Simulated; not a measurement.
# Ge2Pt2, a composed functional: a self-consistent calculation at fixed positions

Program: an electronic-structure code (development build), plane waves with its own PAW datasets. The cell is a known structure type with other elements put in, at an estimated volume. It was generated, and needn't be a real material.

## Input

Lengths are in Å, energies in eV and positions fractional. Keys for the starting density, mixing and convergence are left out.

```yaml
crystal:
  lattice:
    - [3.563736, 0.0, 0.0]
    - [-1.781868, 3.086286, 0.0]
    - [0.0, 0.0, 4.967632]
  atoms:
    - { symbol: Ge, position: [0.3333, 0.6667, 0.25] }
    - { symbol: Ge, position: [0.6666, 0.3333, 0.75] }
    - { symbol: Pt, position: [0.0, 0.0, 0.0] }
    - { symbol: Pt, position: [0.0, 0.0, 0.5] }
kpoints:
  mp_grid: { grid: [6, 6, 4], shift: [0.0, 0.0, 0.0] }
magnetization:
  spin_polarized: false
scf:
  occupations: { method: fermi_dirac, width: 0.1266 }
  lower_state_search: "off"
hamiltonian:
  pseudopotentials: { kind: paw }
  xc: { exchange: { b88: 0.46, rpbe: 0.54 }, correlation: pbesol }
basis:
  ecutwfc: 420
```

## Result

- Free energy: -33744.9006 eV per cell, -8436.2251 eV per atom (its zero depends on the PAW datasets)
- Energy extrapolated to zero smearing: -33744.8684 eV per cell
- Valence electrons: 64
- k-points at the start of the run: 39
- Spin: not polarised

Electrons near each atom are the smooth valence density's integral over a sphere (radii in Å: Ge 1.40, Pt 1.40). The spheres may overlap, only waves up to 11 Å⁻¹ are summed, and the values aren't ionic charges.

| Atom | Electrons |
|---|---|
| Ge 1 | 13.98 |
| Ge 2 | 13.98 |
| Pt 3 | 17.84 |
| Pt 4 | 17.84 |

Long-wave Fourier components of the smooth valence density, as its integral over the cell times exp(-iG·r), in electrons:

| h k l | d, Å | Re | Im |
|---|---|---|---|
| 0 1 0 | 3.086 | 12.5 | 0.00 |
| 1 0 0 | 3.086 | 12.5 | 0.00 |
| 1 -1 0 | 3.086 | 12.5 | 0.00 |
| 0 1 1 | 2.622 | 15.4 | 0.00 |
| 0 1 -1 | 2.622 | -15.4 | 0.00 |
| 1 0 1 | 2.622 | -15.4 | 0.00 |
| 1 0 -1 | 2.622 | 15.4 | 0.00 |
| 1 -1 1 | 2.622 | 15.4 | 0.00 |
| 1 -1 -1 | 2.622 | -15.4 | 0.00 |
| 0 0 2 | 2.484 | 0.67 | 0.00 |
| 0 1 2 | 1.935 | 19.1 | 0.00 |
| 0 1 -2 | 1.935 | 19.1 | 0.00 |
| 1 0 2 | 1.935 | 19.1 | 0.00 |
| 1 0 -2 | 1.935 | 19.1 | 0.00 |

This state isn't known to be the ground state.
